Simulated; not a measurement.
# Au2Ag2Te4, a composed functional: a self-consistent calculation at fixed positions

Program: an electronic-structure code (development build), plane waves with its own PAW datasets. The cell is strained, with displaced atoms. It was generated, and needn't be a real material.

## Input

Lengths are in Å, energies in eV and positions fractional. Keys for the starting density, mixing and convergence are left out.

```yaml
crystal:
  lattice:
    - [5.331288, 0.050204, -0.050132]
    - [0.043296, 4.549943, 0.000453]
    - [-0.067362, 0.000812, 7.511335]
  atoms:
    - { symbol: Au, position: [0.001349, 0.002183, 0.997445] }
    - { symbol: Au, position: [0.033227, 0.91356, 0.502248] }
    - { symbol: Ag, position: [0.508028, 0.535172, 0.997352] }
    - { symbol: Ag, position: [0.523102, 0.494128, 0.533211] }
    - { symbol: Te, position: [0.611741, 0.011177, 0.225284] }
    - { symbol: Te, position: [0.411277, 0.989474, 0.738027] }
    - { symbol: Te, position: [0.157725, 0.474843, 0.311578] }
    - { symbol: Te, position: [0.86993, 0.557581, 0.747581] }
kpoints:
  mp_grid: { grid: [4, 4, 3], shift: [0.0, 0.5, 0.0] }
magnetization:
  spin_polarized: false
scf:
  occupations: { method: fermi_dirac }
  lower_state_search: "off"
hamiltonian:
  pseudopotentials: { kind: paw }
  xc: { exchange: r2scan, correlation: pbe }
basis:
  ecutwfc: 500
```

## Result

- Free energy: -69504.7876 eV per cell, -8688.0985 eV per atom (its zero depends on the PAW datasets)
- Energy extrapolated to zero smearing: -69504.7138 eV per cell
- Valence electrons: 140
- k-points at the start of the run: 24
- Spin: not polarised

Electrons near each atom are the smooth valence density's integral over a sphere (radii in Å: Au 1.40, Ag 1.40, Te 1.40). The spheres may overlap, only waves up to 11 Å⁻¹ are summed, and the values aren't ionic charges.

| Atom | Electrons |
|---|---|
| Au 1 | 17.78 |
| Au 2 | 17.99 |
| Ag 3 | 18.05 |
| Ag 4 | 18.34 |
| Te 5 | 14.10 |
| Te 6 | 14.15 |
| Te 7 | 14.21 |
| Te 8 | 14.27 |

Long-wave Fourier components of the smooth valence density, as its integral over the cell times exp(-iG·r), in electrons:

| h k l | d, Å | Re | Im |
|---|---|---|---|
| 0 0 1 | 7.510 | -4.09 | 5.61 |
| 1 0 0 | 5.330 | -5.84 | -0.11 |
| 0 1 0 | 4.549 | -1.84 | 12.8 |
| 1 0 -1 | 4.385 | 1.14 | 8.91 |
| 1 0 1 | 4.309 | -7.84 | 4.98 |
| 0 1 1 | 3.892 | 0.14 | -6.27 |
| 0 1 -1 | 3.890 | 14.6 | -0.24 |
| 0 0 2 | 3.755 | 14.8 | -2.99 |
| 1 1 0 | 3.493 | 20.2 | 3.17 |
| 1 -1 0 | 3.428 | 23.8 | -7.81 |
| 1 1 -1 | 3.182 | -21.1 | -7.25 |
| 1 1 1 | 3.153 | 26.4 | -8.01 |
| 1 -1 -1 | 3.133 | -23.4 | 8.52 |
| 1 -1 1 | 3.104 | 32.4 | 13.2 |

This state isn't known to be the ground state.
